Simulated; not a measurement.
# Cl8Li4Hg2, PBE: a self-consistent calculation at fixed positions

Program: an electronic-structure code (development build), plane waves with its own PAW datasets. The cell is a known structure type with other elements put in, at an estimated volume. It was generated, and needn't be a real material.

## Input

Lengths are in Å, energies in eV and positions fractional. Keys for the starting density, mixing and convergence are left out.

```yaml
crystal:
  lattice:
    - [0.0, 5.392508, 5.392508]
    - [5.392508, 0.0, 5.392508]
    - [5.392508, 5.392508, 0.0]
  atoms:
    - { symbol: Cl, position: [0.25286, 0.25286, 0.25286] }
    - { symbol: Cl, position: [0.25858, 0.74714, 0.74714] }
    - { symbol: Cl, position: [0.25286, 0.25286, 0.74142] }
    - { symbol: Cl, position: [0.74714, 0.25858, 0.74714] }
    - { symbol: Cl, position: [0.74142, 0.25286, 0.25286] }
    - { symbol: Cl, position: [0.74714, 0.74714, 0.74714] }
    - { symbol: Cl, position: [0.25286, 0.74142, 0.25286] }
    - { symbol: Cl, position: [0.74714, 0.74714, 0.25858] }
    - { symbol: Li, position: [0.5, 0.5, 0.5] }
    - { symbol: Li, position: [0.0, 0.5, 0.5] }
    - { symbol: Li, position: [0.5, 0.5, 0.0] }
    - { symbol: Li, position: [0.5, 0.0, 0.5] }
    - { symbol: Hg, position: [0.125, 0.125, 0.125] }
    - { symbol: Hg, position: [0.875, 0.875, 0.875] }
kpoints:
  mp_grid: { grid: [3, 3, 3], shift: [0.0, 0.0, 0.0] }
magnetization:
  spin_polarized: false
scf:
  occupations: { method: gaussian, width: 0.1013 }
  lower_state_search: "off"
hamiltonian:
  pseudopotentials: { kind: paw }
  xc: pbe
basis:
  ecutwfc: 420
```

## Result

- Free energy: -37098.7353 eV per cell, -2649.9097 eV per atom (its zero depends on the PAW datasets)
- Energy extrapolated to zero smearing: -37098.7353 eV per cell
- Valence electrons: 108
- k-points at the start of the run: 4
- Spin: not polarised

Electrons near each atom are the smooth valence density's integral over a sphere (radii in Å: Cl 1.28, Li 1.40, Hg 1.40). The spheres may overlap, only waves up to 11 Å⁻¹ are summed, and the values aren't ionic charges.

| Atom | Electrons |
|---|---|
| Cl 1 | 6.27 |
| Cl 2 | 6.27 |
| Cl 3 | 6.27 |
| Cl 4 | 6.27 |
| Cl 5 | 6.27 |
| Cl 6 | 6.27 |
| Cl 7 | 6.27 |
| Cl 8 | 6.27 |
| Li 9 | 2.47 |
| Li 10 | 2.47 |
| Li 11 | 2.47 |
| Li 12 | 2.47 |
| Hg 13 | 18.72 |
| Hg 14 | 18.72 |

Long-wave Fourier components of the smooth valence density, as its integral over the cell times exp(-iG·r), in electrons:

| h k l | d, Å | Re | Im |
|---|---|---|---|
| 0 0 1 | 6.227 | 18.6 | 0.00 |
| 0 1 0 | 6.227 | 18.6 | 0.00 |
| 1 0 0 | 6.227 | 18.6 | 0.00 |
| 1 1 1 | 6.227 | -18.6 | 0.00 |
| 0 1 -1 | 3.813 | 29.1 | 0.00 |
| 1 0 -1 | 3.813 | 29.1 | 0.00 |
| 1 1 2 | 3.813 | -29.1 | 0.00 |
| 1 2 1 | 3.813 | -29.1 | 0.00 |
| 1 -1 0 | 3.813 | 29.1 | 0.00 |
| 2 1 1 | 3.813 | -29.1 | 0.00 |
| 0 1 2 | 3.252 | -22.2 | 0.00 |
| 0 2 1 | 3.252 | -22.2 | 0.00 |
| 1 0 2 | 3.252 | -22.2 | 0.00 |
| 1 1 -1 | 3.252 | 22.2 | 0.00 |

This state isn't known to be the ground state.
